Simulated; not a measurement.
# Ca3CuO, a composed functional: a self-consistent calculation at fixed positions

Program: an electronic-structure code (development build), plane waves with its own PAW datasets. The cell is a known structure type with other elements put in, at an estimated volume. It was generated, and needn't be a real material.

## Input

Lengths are in Å, energies in eV and positions fractional. Keys for the starting density, mixing and convergence are left out.

```yaml
crystal:
  lattice:
    - [4.584343, 0.0, 0.0]
    - [0.0, 4.584343, 0.0]
    - [0.0, 0.0, 4.584343]
  atoms:
    - { symbol: Ca, position: [0.0, 0.5, 0.5], spin: 0.0 }
    - { symbol: Ca, position: [0.5, 0.0, 0.5], spin: 0.0 }
    - { symbol: Ca, position: [0.5, 0.5, 0.0], spin: 0.0 }
    - { symbol: Cu, position: [0.0, 0.0, 0.0], spin: 1.0 }
    - { symbol: O, position: [0.5, 0.5, 0.5], spin: 0.0 }
kpoints:
  mp_grid: { grid: [2, 2, 2], shift: [0, 0, 0] }
magnetization:
  spin_polarized: true
scf:
  occupations: { method: fermi_dirac, width: 0.0503 }
hamiltonian:
  pseudopotentials: { kind: paw }
  xc:
    exchange: pbe
    correlation: pbe
    exx: { coeff: 0.157, omega: 0.294 }
basis:
  ecutwfc: 420
```

## Result

The hybrid ran on the mesh above. Its free energy and density were then corrected to a 4×4×4 mesh, by adding the change that a PBE run showed between the two meshes.

- Free energy: -12646.5751 eV per cell, -2529.3150 eV per atom (its zero depends on the PAW datasets)
- Valence electrons: 55
- k-points at the start of the run: 4
- Spin: collinear, with every site's spin moment under 0.01 μB

Electrons near each atom are the smooth valence density's integral over a sphere (radii in Å: Ca 1.40, Cu 1.40, O 0.95). The spheres may overlap, only waves up to 11 Å⁻¹ are summed, and the values aren't ionic charges.

| Atom | Electrons |
|---|---|
| Ca 1 | 8.64 |
| Ca 2 | 8.64 |
| Ca 3 | 8.64 |
| Cu 4 | 18.32 |
| O 5 | 5.78 |

Long-wave Fourier components of the smooth valence density, as its integral over the cell times exp(-iG·r), in electrons:

| h k l | d, Å | Re | Im |
|---|---|---|---|
| 0 0 1 | 4.584 | 4.15 | 0.00 |
| 0 1 0 | 4.584 | 4.15 | 0.00 |
| 1 0 0 | 4.584 | 4.15 | 0.00 |
| 0 1 1 | 3.242 | 13.9 | 0.00 |
| 0 1 -1 | 3.242 | 13.9 | 0.00 |
| 1 0 1 | 3.242 | 13.9 | 0.00 |
| 1 0 -1 | 3.242 | 13.9 | 0.00 |
| 1 1 0 | 3.242 | 13.9 | 0.00 |
| 1 -1 0 | 3.242 | 13.9 | 0.00 |
| 1 1 1 | 2.647 | 24.4 | 0.00 |
| 1 1 -1 | 2.647 | 24.4 | 0.00 |
| 1 -1 1 | 2.647 | 24.4 | 0.00 |
| 1 -1 -1 | 2.647 | 24.4 | 0.00 |
| 0 0 2 | 2.292 | 29.3 | 0.00 |

This state isn't known to be the ground state.
